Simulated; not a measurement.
# Ni3Ce, RPBE +U with spin-orbit coupling: a self-consistent calculation at fixed positions

Program: an electronic-structure code (development build), plane waves with its own PAW datasets. The cell is a known structure type with other elements put in, at an estimated volume. It was generated, and needn't be a real material.

## Input

Lengths are in Å, energies in eV and positions fractional. Keys for the starting density, mixing and convergence are left out.

```yaml
crystal:
  lattice:
    - [3.986363, 0.0, 0.0]
    - [0.0, 3.986363, 0.0]
    - [0.0, 0.0, 3.986363]
  atoms:
    - { symbol: Ni, position: [0.0, 0.5, 0.5] }
    - { symbol: Ni, position: [0.5, 0.0, 0.5] }
    - { symbol: Ni, position: [0.5, 0.5, 0.0] }
    - { symbol: Ce, position: [0.0, 0.0, 0.0] }
kpoints:
  mp_grid: { grid: [5, 5, 5], shift: [0.0, 0.0, 0.0] }
magnetization:
  noncollinear: true
  spin_orbit: true
scf:
  occupations: { method: cold, width: 0.2149 }
hamiltonian:
  pseudopotentials: { kind: paw_fr }
  xc: rpbe
  hubbard:
    projectors: all-electron-ortho-atomic
    sites: [{ species: Ce, l: f, u_eff: 3.37 }]
basis:
  ecutwfc: 420
```

## Result

- Free energy: -24125.8755 eV per cell, -6031.4689 eV per atom (its zero depends on the PAW datasets)
- Energy extrapolated to zero smearing: -24125.8692 eV per cell
- Valence electrons: 66
- k-points at the start of the run: 63 (the crystal's symmetry wasn't imposed)
- Spin: spinor wavefunctions, with every site's spin moment under 0.01 μB

Electrons near each atom are the smooth valence density's integral over a sphere (radii in Å: Ni 1.38, Ce 1.40). The spheres may overlap, only waves up to 11 Å⁻¹ are summed, and the values aren't ionic charges.

| Atom | Electrons |
|---|---|
| Ni 1 | 17.46 |
| Ni 2 | 17.46 |
| Ni 3 | 17.46 |
| Ce 4 | 9.49 |

Eigenvalues of the Hubbard occupation matrices (spin and orbital together):

- Ce 4 4f: 0.04 0.04 0.04 0.04 0.04 0.04 0.04 0.04 0.06 0.06 0.07 0.07 0.17 0.17

Long-wave Fourier components of the smooth valence density, as the integral over the cell of the density times exp(-iG·r), in electrons:

| h k l | d, Å | Re | Im |
|---|---|---|---|
| 0 0 1 | 3.986 | -8.53 | 0.00 |
| 0 1 0 | 3.986 | -8.53 | 0.00 |
| 1 0 0 | 3.986 | -8.53 | 0.00 |
| 0 1 1 | 2.819 | -9.19 | 0.00 |
| 0 1 -1 | 2.819 | -9.19 | 0.00 |
| 1 0 1 | 2.819 | -9.19 | 0.00 |
| 1 0 -1 | 2.819 | -9.19 | 0.00 |
| 1 1 0 | 2.819 | -9.19 | 0.00 |
| 1 -1 0 | 2.819 | -9.19 | 0.00 |
| 1 1 1 | 2.301 | 37.3 | 0.00 |
| 1 1 -1 | 2.301 | 37.3 | 0.00 |
| 1 -1 1 | 2.301 | 37.3 | 0.00 |
| 1 -1 -1 | 2.301 | 37.3 | 0.00 |
| 0 0 2 | 1.993 | 32.7 | 0.00 |

A later search on this cell and these settings reached a state 39 meV per atom lower, so the state above isn't the ground state. An open f shell has many self-consistent states, and a run often ends in a higher one.
